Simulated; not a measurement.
# YPd2GaSi, PBE: a self-consistent calculation at fixed positions

Program: an electronic-structure code (development build), plane waves with its own PAW datasets. The cell is a crystal's, with a point defect. It was generated, and needn't be a real material.

## Input

Lengths are in Å, energies in eV and positions fractional. Keys for the starting density, mixing and convergence are left out.

```yaml
crystal:
  lattice:
    - [-0.027277, 4.209623, 0.025807]
    - [4.20247, -0.027277, 0.011568]
    - [2.073796, 2.060386, -5.048864]
  atoms:
    - { symbol: "Y", position: [0.003259, 0.9956, 0.00728] }
    - { symbol: Pd, position: [0.745434, 0.238181, 0.498189] }
    - { symbol: Pd, position: [0.270694, 0.762532, 0.493414] }
    - { symbol: Ga, position: [0.368459, 0.370135, 0.258407] }
    - { symbol: Si, position: [0.608479, 0.632243, 0.758049] }
kpoints:
  mp_grid: { grid: [5, 5, 4], shift: [0.5, 0.0, 0.5] }
magnetization:
  spin_polarized: false
scf:
  occupations: { method: fermi_dirac }
  lower_state_search: "off"
hamiltonian:
  pseudopotentials: { kind: paw }
  xc: pbe
basis:
  ecutwfc: 420
```

## Result

- Free energy: -22217.2143 eV per cell, -4443.4429 eV per atom (its zero depends on the PAW datasets)
- Energy extrapolated to zero smearing: -22217.1608 eV per cell
- Valence electrons: 64
- k-points at the start of the run: 50
- Spin: not polarised

Electrons near each atom are the smooth valence density's integral over a sphere (radii in Å: Y 1.40, Pd 1.40, Ga 1.40, Si 1.40). The spheres may overlap, only waves up to 11 Å⁻¹ are summed, and the values aren't ionic charges.

| Atom | Electrons |
|---|---|
| Y 1 | 8.77 |
| Pd 2 | 17.53 |
| Pd 3 | 17.54 |
| Ga 4 | 12.54 |
| Si 5 | 3.55 |

Long-wave Fourier components of the smooth valence density, as its integral over the cell times exp(-iG·r), in electrons:

| h k l | d, Å | Re | Im |
|---|---|---|---|
| 0 0 1 | 5.067 | -23.0 | -9.81 |
| 1 0 0 | 3.904 | -3.92 | -6.41 |
| 0 1 0 | 3.889 | 0.51 | -5.91 |
| 0 1 1 | 3.874 | -3.56 | 6.07 |
| 1 0 1 | 3.870 | 0.02 | 5.46 |
| 1 -1 0 | 2.993 | -7.98 | 1.15 |
| 1 1 1 | 2.955 | -7.70 | 0.59 |
| 1 0 -1 | 2.651 | 13.3 | -4.86 |
| 0 1 -1 | 2.640 | 9.41 | -4.57 |
| 0 1 2 | 2.626 | 12.1 | 4.71 |
| 1 0 2 | 2.619 | 10.1 | 4.57 |
| 1 -1 -1 | 2.583 | 24.1 | 6.16 |
| 1 -1 1 | 2.572 | 24.0 | -8.55 |
| 1 1 0 | 2.567 | 23.6 | 6.65 |

This state isn't known to be the ground state.
